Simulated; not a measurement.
# Eu2Pt2In8, r2SCAN: a self-consistent calculation at fixed positions

Program: an electronic-structure code (development build), plane waves with its own PAW datasets. The cell is a known structure type with other elements put in, then strained and with its atoms displaced. It was generated, and needn't be a real material.

## Input

Lengths are in Å, energies in eV and positions fractional. Keys for the starting density, mixing and convergence are left out.

```yaml
crystal:
  lattice:
    - [4.529875, 0.15076, 0.12445]
    - [1.986101, -7.999045, -0.216587]
    - [-0.203803, -0.246867, -7.48408]
  atoms:
    - { symbol: Eu, position: [0.390103, 0.263905, 0.736355] }
    - { symbol: Eu, position: [0.581577, 0.7582, 0.231639] }
    - { symbol: Pt, position: [0.7167, 0.546288, 0.730796] }
    - { symbol: Pt, position: [0.265823, 0.460098, 0.230703] }
    - { symbol: In, position: [0.195266, 0.650554, 0.960174] }
    - { symbol: In, position: [0.834027, 0.34526, 0.440424] }
    - { symbol: In, position: [0.84531, 0.334685, 0.049314] }
    - { symbol: In, position: [0.176791, 0.634082, 0.545067] }
    - { symbol: In, position: [0.580518, 0.848551, 0.754049] }
    - { symbol: In, position: [0.483706, 0.115237, 0.242417] }
    - { symbol: In, position: [0.965195, 0.02004, 0.983539] }
    - { symbol: In, position: [0.005191, 0.023662, 0.488733] }
kpoints:
  mp_grid: { grid: [4, 3, 3], shift: [0.5, 0.0, 0.5] }
magnetization:
  spin_polarized: false
scf:
  occupations: { method: fermi_dirac, width: 0.0501 }
  lower_state_search: standard
hamiltonian:
  pseudopotentials: { kind: paw }
  xc: r2scan
basis:
  ecutwfc: 500
```

## Result

- Free energy: -87518.9363 eV per cell, -7293.2447 eV per atom (its zero depends on the PAW datasets)
- Energy extrapolated to zero smearing: -87518.8875 eV per cell
- Valence electrons: 174
- k-points at the start of the run: 18
- Spin: not polarised

Electrons near each atom are the smooth valence density's integral over a sphere (radii in Å: Eu 1.40, Pt 1.40, In 1.40). The spheres may overlap, only waves up to 11 Å⁻¹ are summed, and the values aren't ionic charges.

| Atom | Electrons |
|---|---|
| Eu 1 | 14.74 |
| Eu 2 | 14.76 |
| Pt 3 | 17.17 |
| Pt 4 | 17.15 |
| In 5 | 11.68 |
| In 6 | 11.65 |
| In 7 | 11.64 |
| In 8 | 11.57 |
| In 9 | 11.61 |
| In 10 | 11.61 |
| In 11 | 11.57 |
| In 12 | 11.54 |

Long-wave Fourier components of the smooth valence density, as its integral over the cell times exp(-iG·r), in electrons:

| h k l | d, Å | Re | Im |
|---|---|---|---|
| 0 1 0 | 8.048 | -21.0 | -2.30 |
| 0 0 1 | 7.464 | 1.63 | -1.25 |
| 0 1 1 | 5.658 | -5.13 | -0.80 |
| 0 1 -1 | 5.304 | 8.90 | 4.93 |
| 1 0 0 | 4.425 | -5.74 | 2.02 |
| 1 1 0 | 4.278 | 3.16 | -0.32 |
| 0 2 0 | 4.024 | 3.90 | -4.41 |
| 1 0 -1 | 3.925 | 7.64 | 0.11 |
| 1 1 -1 | 3.763 | -5.00 | 3.15 |
| 0 0 2 | 3.732 | -18.5 | -7.71 |
| 1 0 1 | 3.698 | -10.2 | -0.43 |
| 1 1 1 | 3.662 | 7.02 | 2.37 |
| 0 2 1 | 3.642 | 2.08 | -0.86 |
| 1 -1 0 | 3.572 | -1.28 | 13.7 |

This state isn't known to be the ground state.
